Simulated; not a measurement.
# W2Bi2O8, r2SCAN: a self-consistent calculation at fixed positions

Program: an electronic-structure code (development build), plane waves with its own PAW datasets. The cell is a known structure type with other elements put in, then strained and with its atoms displaced. It was generated, and needn't be a real material.

## Input

Lengths are in Å, energies in eV and positions fractional. Keys for the starting density, mixing and convergence are left out.

```yaml
crystal:
  lattice:
    - [5.134128, 0.224046, -0.112295]
    - [0.261055, 6.090794, 0.01978]
    - [-0.250459, 0.011124, 5.049298]
  atoms:
    - { symbol: W, position: [0.994711, 0.17772, 0.247343] }
    - { symbol: W, position: [0.001213, 0.827319, 0.746141] }
    - { symbol: Bi, position: [0.494419, 0.304881, 0.754178] }
    - { symbol: Bi, position: [0.505049, 0.696185, 0.245027] }
    - { symbol: O, position: [0.231596, 0.367803, 0.387085] }
    - { symbol: O, position: [0.760549, 0.376032, 0.112949] }
    - { symbol: O, position: [0.767288, 0.622996, 0.617979] }
    - { symbol: O, position: [0.246529, 0.62052, 0.87919] }
    - { symbol: O, position: [0.203904, 0.095113, 0.95424] }
    - { symbol: O, position: [0.80393, 0.098714, 0.555889] }
    - { symbol: O, position: [0.800199, 0.902646, 0.045952] }
    - { symbol: O, position: [0.196363, 0.897804, 0.441095] }
kpoints:
  mp_grid: { grid: [4, 3, 4], shift: [0.5, 0.5, 0.5] }
magnetization:
  spin_polarized: false
scf:
  occupations: { method: fermi_dirac }
  lower_state_search: "off"
hamiltonian:
  pseudopotentials: { kind: paw }
  xc: r2scan
basis:
  ecutwfc: 500
```

## Result

- Free energy: -50164.6982 eV per cell, -4180.3915 eV per atom (its zero depends on the PAW datasets)
- Energy extrapolated to zero smearing: -50164.6061 eV per cell
- Valence electrons: 106
- k-points at the start of the run: 24
- Spin: not polarised

Electrons near each atom are the smooth valence density's integral over a sphere (radii in Å: W 1.40, Bi 1.40, O 0.95). The spheres may overlap, only waves up to 11 Å⁻¹ are summed, and the values aren't ionic charges.

| Atom | Electrons |
|---|---|
| W 1 | 13.55 |
| W 2 | 13.36 |
| Bi 3 | 12.71 |
| Bi 4 | 12.70 |
| O 5 | 5.77 |
| O 6 | 5.91 |
| O 7 | 5.74 |
| O 8 | 5.85 |
| O 9 | 5.77 |
| O 10 | 5.82 |
| O 11 | 5.77 |
| O 12 | 5.82 |

Long-wave Fourier components of the smooth valence density, as its integral over the cell times exp(-iG·r), in electrons:

| h k l | d, Å | Re | Im |
|---|---|---|---|
| 0 1 0 | 6.073 | 4.58 | -0.27 |
| 1 0 0 | 5.108 | 7.12 | 0.17 |
| 0 0 1 | 5.043 | 0.73 | 0.24 |
| 1 1 0 | 4.088 | 19.0 | -0.28 |
| 0 1 1 | 3.898 | -3.49 | -0.51 |
| 0 1 -1 | 3.862 | 3.56 | 0.04 |
| 1 -1 0 | 3.752 | 18.7 | 0.23 |
| 1 0 -1 | 3.725 | -1.81 | 0.39 |
| 1 0 1 | 3.466 | -0.98 | -0.02 |
| 1 1 -1 | 3.258 | 30.4 | -0.61 |
| 1 1 1 | 3.099 | -28.3 | -0.25 |
| 1 -1 -1 | 3.098 | -27.1 | -0.22 |
| 0 2 0 | 3.037 | -15.0 | 0.43 |
| 1 -1 1 | 2.929 | 26.0 | 0.60 |

This state isn't known to be the ground state.
